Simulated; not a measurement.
# Co4Pr4Al2, LDA: a self-consistent calculation at fixed positions

Program: an electronic-structure code (development build), plane waves with its own PAW datasets. The cell is strained, with displaced atoms. It was generated, and needn't be a real material.

## Input

Lengths are in Å, energies in eV and positions fractional. Keys for the starting density, mixing and convergence are left out.

```yaml
crystal:
  lattice:
    - [4.999997, 2.985072, -0.103426]
    - [4.812429, -2.66421, -0.205177]
    - [2.146796, -0.074341, -7.508127]
  atoms:
    - { symbol: Co, position: [0.278577, 0.99154, 0.00184] }
    - { symbol: Co, position: [0.013283, 0.719305, 0.492511] }
    - { symbol: Co, position: [0.706651, 0.013452, 0.00831] }
    - { symbol: Co, position: [0.987669, 0.268321, 0.497661] }
    - { symbol: Pr, position: [0.494246, 0.233041, 0.643914] }
    - { symbol: Pr, position: [0.773595, 0.498235, 0.849905] }
    - { symbol: Pr, position: [0.493085, 0.806492, 0.36719] }
    - { symbol: Pr, position: [0.197461, 0.485233, 0.15821] }
    - { symbol: Al, position: [0.142359, 0.888312, 0.746408] }
    - { symbol: Al, position: [0.880301, 0.121864, 0.251635] }
kpoints:
  mp_grid: { grid: [4, 4, 3], shift: [0.5, 0.0, 0.0] }
magnetization:
  spin_polarized: false
scf:
  occupations: { method: fermi_dirac }
  lower_state_search: "off"
hamiltonian:
  pseudopotentials: { kind: paw }
  xc: lda
basis:
  ecutwfc: 420
```

## Result

- Free energy: -48285.5903 eV per cell, -4828.5590 eV per atom (its zero depends on the PAW datasets)
- Energy extrapolated to zero smearing: -48284.7935 eV per cell
- Valence electrons: 126
- k-points at the start of the run: 24
- Spin: not polarised

Electrons near each atom are the smooth valence density's integral over a sphere (radii in Å: Co 1.39, Pr 1.40, Al 1.40). The spheres may overlap, only waves up to 11 Å⁻¹ are summed, and the values aren't ionic charges.

| Atom | Electrons |
|---|---|
| Co 1 | 16.61 |
| Co 2 | 16.64 |
| Co 3 | 16.59 |
| Co 4 | 16.74 |
| Pr 5 | 10.50 |
| Pr 6 | 10.49 |
| Pr 7 | 10.49 |
| Pr 8 | 10.49 |
| Al 9 | 2.16 |
| Al 10 | 2.22 |

Long-wave Fourier components of the smooth valence density, as the integral over the cell of the density times exp(-iG·r), in electrons:

| h k l | d, Å | Re | Im |
|---|---|---|---|
| 0 0 1 | 7.433 | -1.85 | -1.85 |
| 1 0 0 | 4.991 | 11.7 | -0.94 |
| 0 1 0 | 4.674 | 13.9 | -2.16 |
| 1 1 0 | 4.665 | -12.5 | -0.94 |
| 1 1 1 | 4.644 | -0.51 | 2.77 |
| 1 0 1 | 4.415 | -33.7 | -1.75 |
| 0 1 1 | 4.337 | 32.0 | -2.87 |
| 1 0 -1 | 3.917 | -12.7 | 3.00 |
| 0 0 2 | 3.716 | 45.8 | 0.36 |
| 0 1 -1 | 3.661 | 12.5 | 0.95 |
| 1 1 -1 | 3.498 | -4.11 | -3.05 |
| 1 1 2 | 3.471 | 19.0 | -0.85 |
| 0 1 2 | 3.215 | 11.9 | -0.18 |
| 1 0 2 | 3.184 | 10.2 | 1.15 |

This state isn't known to be the ground state. Spin polarisation was switched off, and a magnetic state may lie much lower.
